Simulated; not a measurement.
# In2Pd6O8, a composed functional: a self-consistent calculation at fixed positions

Program: an electronic-structure code (development build), plane waves with its own PAW datasets. The cell is a known structure type with other elements put in, at an estimated volume. It was generated, and needn't be a real material.

## Input

Lengths are in Å, energies in eV and positions fractional. Keys for the starting density, mixing and convergence are left out.

```yaml
crystal:
  lattice:
    - [5.709269, 0.0, 0.0]
    - [0.0, 5.709269, 0.0]
    - [0.0, 0.0, 5.709269]
  atoms:
    - { symbol: In, position: [0.0, 0.0, 0.0] }
    - { symbol: In, position: [0.5, 0.5, 0.5] }
    - { symbol: Pd, position: [0.25, 0.0, 0.5] }
    - { symbol: Pd, position: [0.5, 0.75, 0.0] }
    - { symbol: Pd, position: [0.75, 0.0, 0.5] }
    - { symbol: Pd, position: [0.5, 0.25, 0.0] }
    - { symbol: Pd, position: [0.0, 0.5, 0.75] }
    - { symbol: Pd, position: [0.0, 0.5, 0.25] }
    - { symbol: O, position: [0.25, 0.25, 0.25] }
    - { symbol: O, position: [0.25, 0.75, 0.75] }
    - { symbol: O, position: [0.75, 0.75, 0.25] }
    - { symbol: O, position: [0.75, 0.25, 0.75] }
    - { symbol: O, position: [0.75, 0.75, 0.75] }
    - { symbol: O, position: [0.75, 0.25, 0.25] }
    - { symbol: O, position: [0.25, 0.25, 0.75] }
    - { symbol: O, position: [0.25, 0.75, 0.25] }
kpoints:
  mp_grid: { grid: [3, 3, 3], shift: [0.5, 0.5, 0.5] }
magnetization:
  spin_polarized: false
scf:
  occupations: { method: fermi_dirac }
  lower_state_search: "off"
hamiltonian:
  pseudopotentials: { kind: paw }
  xc:
    exchange: { pbe: { weight: 1.0, kappa: 0.918, mu: 0.1171 } }
    correlation: pbesol
basis:
  ecutwfc: 420
```

## Result

- Free energy: -56926.4651 eV per cell, -3557.9041 eV per atom (its zero depends on the PAW datasets)
- Energy extrapolated to zero smearing: -56926.3702 eV per cell
- Valence electrons: 182
- k-points at the start of the run: 4
- Spin: not polarised

Electrons near each atom are the smooth valence density's integral over a sphere (radii in Å: In 1.40, Pd 1.40, O 0.95). The spheres may overlap, only waves up to 11 Å⁻¹ are summed, and the values aren't ionic charges.

| Atom | Electrons |
|---|---|
| In 1 | 11.29 |
| In 2 | 11.29 |
| Pd 3 | 17.73 |
| Pd 4 | 17.73 |
| Pd 5 | 17.73 |
| Pd 6 | 17.73 |
| Pd 7 | 17.73 |
| Pd 8 | 17.73 |
| O 9 | 5.65 |
| O 10 | 5.65 |
| O 11 | 5.65 |
| O 12 | 5.65 |
| O 13 | 5.65 |
| O 14 | 5.65 |
| O 15 | 5.65 |
| O 16 | 5.65 |

Long-wave Fourier components of the smooth valence density, as its integral over the cell times exp(-iG·r), in electrons:

| h k l | d, Å | Re | Im |
|---|---|---|---|
| 0 1 1 | 4.037 | -9.40 | 0.00 |
| 0 1 -1 | 4.037 | -9.40 | 0.00 |
| 1 0 1 | 4.037 | -9.40 | 0.00 |
| 1 0 -1 | 4.037 | -9.40 | 0.00 |
| 1 1 0 | 4.037 | -9.40 | 0.00 |
| 1 -1 0 | 4.037 | -9.40 | 0.00 |
| 0 0 2 | 2.855 | 3.19 | 0.00 |
| 0 2 0 | 2.855 | 3.19 | 0.00 |
| 2 0 0 | 2.855 | 3.19 | 0.00 |
| 0 1 2 | 2.553 | 40.1 | 0.00 |
| 0 1 -2 | 2.553 | 40.1 | 0.00 |
| 0 2 1 | 2.553 | -40.1 | 0.00 |
| 0 2 -1 | 2.553 | -40.1 | 0.00 |
| 1 0 2 | 2.553 | -40.1 | 0.00 |

This state isn't known to be the ground state.
